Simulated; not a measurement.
# K2Sn2As2, PBEsol: a self-consistent calculation at fixed positions

Program: an electronic-structure code (development build), plane waves with its own PAW datasets. The cell is a known structure type with other elements put in, at an estimated volume. It was generated, and needn't be a real material.

## Input

Lengths are in Å, energies in eV and positions fractional. Keys for the starting density, mixing and convergence are left out.

```yaml
crystal:
  lattice:
    - [2.134403, 3.696894, 0.0]
    - [-2.134403, 3.696894, 0.0]
    - [0.0, 0.0, 12.895718]
  atoms:
    - { symbol: K, position: [0.3333, 0.3334, 0.7018] }
    - { symbol: K, position: [0.6666, 0.6667, 0.2018] }
    - { symbol: Sn, position: [0.0, 0.0, 0.0] }
    - { symbol: Sn, position: [0.0, 0.0, 0.5] }
    - { symbol: As, position: [0.3333, 0.3334, 0.3923] }
    - { symbol: As, position: [0.6666, 0.6667, 0.8923] }
kpoints:
  mp_grid: { grid: [5, 5, 2], shift: [0.0, 0.0, 0.5] }
magnetization:
  spin_polarized: false
scf:
  occupations: { method: gaussian, width: 0.215 }
  lower_state_search: "off"
hamiltonian:
  pseudopotentials: { kind: paw }
  xc: pbesol
basis:
  ecutwfc: 420
```

## Result

- Free energy: -24559.6321 eV per cell, -4093.2720 eV per atom (its zero depends on the PAW datasets)
- Energy extrapolated to zero smearing: -24559.6319 eV per cell
- Valence electrons: 76
- k-points at the start of the run: 15
- Spin: not polarised

Electrons near each atom are the smooth valence density's integral over a sphere (radii in Å: K 1.40, Sn 1.40, As 1.40). The spheres may overlap, only waves up to 11 Å⁻¹ are summed, and the values aren't ionic charges.

| Atom | Electrons |
|---|---|
| K 1 | 7.82 |
| K 2 | 7.82 |
| Sn 3 | 12.16 |
| Sn 4 | 12.16 |
| As 5 | 13.92 |
| As 6 | 13.92 |

Long-wave Fourier components of the smooth valence density, as its integral over the cell times exp(-iG·r), in electrons:

| h k l | d, Å | Re | Im |
|---|---|---|---|
| 0 0 2 | 6.448 | 17.7 | 18.0 |
| 0 1 0 | 3.697 | 1.83 | 0.01 |
| 1 0 0 | 3.697 | 1.83 | -0.01 |
| 1 1 0 | 3.697 | 1.84 | 0.00 |
| 0 1 1 | 3.554 | -2.58 | 18.1 |
| 0 1 -1 | 3.554 | 2.59 | 18.1 |
| 1 0 1 | 3.554 | -2.59 | 18.1 |
| 1 0 -1 | 3.554 | 2.58 | 18.1 |
| 1 1 1 | 3.554 | 2.58 | -18.1 |
| 1 1 -1 | 3.554 | -2.58 | -18.1 |
| 0 0 4 | 3.224 | 1.82 | 18.6 |
| 0 1 2 | 3.207 | 19.3 | -7.37 |
| 0 1 -2 | 3.207 | 19.3 | 7.37 |
| 1 0 2 | 3.207 | 19.3 | -7.37 |

This state isn't known to be the ground state.
